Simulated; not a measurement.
# MnBr2O6H, PBE: a self-consistent calculation at fixed positions

Program: an electronic-structure code (development build), plane waves with its own PAW datasets. The cell is a crystal's, with a point defect. It was generated, and needn't be a real material.

## Input

Lengths are in Å, energies in eV and positions fractional. Keys for the starting density, mixing and convergence are left out.

```yaml
crystal:
  lattice:
    - [4.00301, 4.773334, -0.015269]
    - [3.965051, -4.741374, -0.002695]
    - [0.60722, 0.007614, -3.938577]
  atoms:
    - { symbol: Mn, position: [0.994697, 0.012249, 0.98279] }
    - { symbol: Br, position: [0.248104, 0.246554, 0.446361] }
    - { symbol: Br, position: [0.754301, 0.757962, 0.550968] }
    - { symbol: O, position: [0.240846, 0.753848, 0.997708] }
    - { symbol: O, position: [0.754848, 0.248195, 0.988507] }
    - { symbol: O, position: [0.404522, 0.785175, 0.887914] }
    - { symbol: O, position: [0.213894, 0.585737, 0.101919] }
    - { symbol: O, position: [0.592494, 0.212805, 0.116827] }
    - { symbol: O, position: [0.786408, 0.413996, 0.888699] }
    - { symbol: H, position: [0.133159, 0.614877, 0.605275] }
kpoints:
  mp_grid: { grid: [3, 3, 5], shift: [0.5, 0.5, 0.0] }
magnetization:
  spin_polarized: false
scf:
  occupations: { method: fermi_dirac }
  lower_state_search: "off"
hamiltonian:
  pseudopotentials: { kind: paw }
  xc: pbe
basis:
  ecutwfc: 420
```

## Result

- Free energy: -12849.9791 eV per cell, -1284.9979 eV per atom (its zero depends on the PAW datasets)
- Energy extrapolated to zero smearing: -12849.8381 eV per cell
- Valence electrons: 66
- k-points at the start of the run: 23
- Spin: not polarised

Electrons near each atom are the smooth valence density's integral over a sphere (radii in Å: Mn 1.40, Br 1.40, O 0.95, H 0.66). The spheres may overlap, only waves up to 11 Å⁻¹ are summed, and the values aren't ionic charges.

| Atom | Electrons |
|---|---|
| Mn 1 | 13.91 |
| Br 2 | 5.99 |
| Br 3 | 5.98 |
| O 4 | 7.80 |
| O 5 | 7.80 |
| O 6 | 6.79 |
| O 7 | 6.72 |
| O 8 | 6.70 |
| O 9 | 6.79 |
| H 10 | 0.46 |

Long-wave Fourier components of the smooth valence density, as its integral over the cell times exp(-iG·r), in electrons:

| h k l | d, Å | Re | Im |
|---|---|---|---|
| 1 0 0 | 6.088 | 8.00 | -0.30 |
| 0 1 0 | 6.043 | 6.34 | -0.42 |
| 1 -1 0 | 4.757 | -3.31 | 1.36 |
| 0 0 1 | 3.937 | 27.8 | 2.19 |
| 1 1 0 | 3.936 | 19.0 | 0.53 |
| 1 0 1 | 3.506 | 2.21 | 2.20 |
| 0 1 1 | 3.491 | 1.35 | -0.35 |
| 1 0 -1 | 3.137 | 10.4 | -1.15 |
| 0 1 -1 | 3.135 | 11.0 | -1.64 |
| 2 0 0 | 3.044 | -7.61 | 0.04 |
| 1 -1 1 | 3.037 | -12.5 | 1.35 |
| 1 -1 -1 | 3.029 | -12.0 | 0.79 |
| 1 1 1 | 3.027 | 38.6 | 0.72 |
| 0 2 0 | 3.022 | -6.70 | -2.04 |

This state isn't known to be the ground state.
